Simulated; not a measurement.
# F6AuO2, PBEsol: a self-consistent calculation at fixed positions

Program: an electronic-structure code (development build), plane waves with its own PAW datasets. The cell is strained, with displaced atoms. It was generated, and needn't be a real material.

## Input

Lengths are in Å, energies in eV and positions fractional. Keys for the starting density, mixing and convergence are left out.

```yaml
crystal:
  lattice:
    - [4.985528, -0.05705, 0.025336]
    - [-1.109319, 4.920616, 0.044481]
    - [-0.018965, -0.975631, 5.019705]
  atoms:
    - { symbol: F, position: [0.304419, 0.951821, 0.201273] }
    - { symbol: F, position: [0.689668, 0.051948, 0.792958] }
    - { symbol: Au, position: [0.997569, 0.990855, 0.003957] }
    - { symbol: F, position: [0.235846, 0.317717, 0.903677] }
    - { symbol: F, position: [0.768316, 0.678512, 0.092251] }
    - { symbol: O, position: [0.465394, 0.579027, 0.44615] }
    - { symbol: O, position: [0.54894, 0.434581, 0.550981] }
    - { symbol: F, position: [0.088745, 0.761679, 0.685977] }
    - { symbol: F, position: [0.918843, 0.236321, 0.32823] }
kpoints:
  mp_grid: { grid: [4, 4, 4], shift: [0.5, 0.5, 0.0] }
magnetization:
  spin_polarized: false
scf:
  occupations: { method: fermi_dirac }
  lower_state_search: "off"
hamiltonian:
  pseudopotentials: { kind: paw }
  xc: pbesol
basis:
  ecutwfc: 420
```

## Result

- Free energy: -18915.3601 eV per cell, -2101.7067 eV per atom (its zero depends on the PAW datasets)
- Energy extrapolated to zero smearing: -18915.2502 eV per cell
- Valence electrons: 73
- k-points at the start of the run: 32
- Spin: not polarised

Electrons near each atom are the smooth valence density's integral over a sphere (radii in Å: F 0.96, Au 1.40, O 0.95). The spheres may overlap, only waves up to 11 Å⁻¹ are summed, and the values aren't ionic charges.

| Atom | Electrons |
|---|---|
| F 1 | 6.64 |
| F 2 | 6.60 |
| Au 3 | 18.58 |
| F 4 | 6.61 |
| F 5 | 6.68 |
| O 6 | 6.02 |
| O 7 | 6.02 |
| F 8 | 6.61 |
| F 9 | 6.59 |

Long-wave Fourier components of the smooth valence density, as its integral over the cell times exp(-iG·r), in electrons:

| h k l | d, Å | Re | Im |
|---|---|---|---|
| 0 0 1 | 5.029 | 14.4 | 0.01 |
| 1 0 0 | 4.847 | 13.1 | 0.30 |
| 0 1 0 | 4.827 | 13.7 | 1.01 |
| 1 -1 0 | 3.908 | 18.0 | -0.89 |
| 0 1 -1 | 3.847 | 19.6 | 1.29 |
| 1 0 -1 | 3.560 | 15.9 | -0.03 |
| 1 0 1 | 3.424 | 16.6 | -0.88 |
| 1 -1 1 | 3.274 | 13.4 | -2.25 |
| 0 1 1 | 3.205 | 17.9 | 0.59 |
| 1 1 0 | 3.079 | 15.1 | 0.02 |
| 1 -1 -1 | 2.927 | 13.7 | -0.52 |
| 1 1 -1 | 2.807 | 12.5 | 1.82 |
| 0 0 2 | 2.515 | 4.69 | -0.04 |
| 1 1 1 | 2.476 | -25.5 | 1.25 |

This state isn't known to be the ground state.
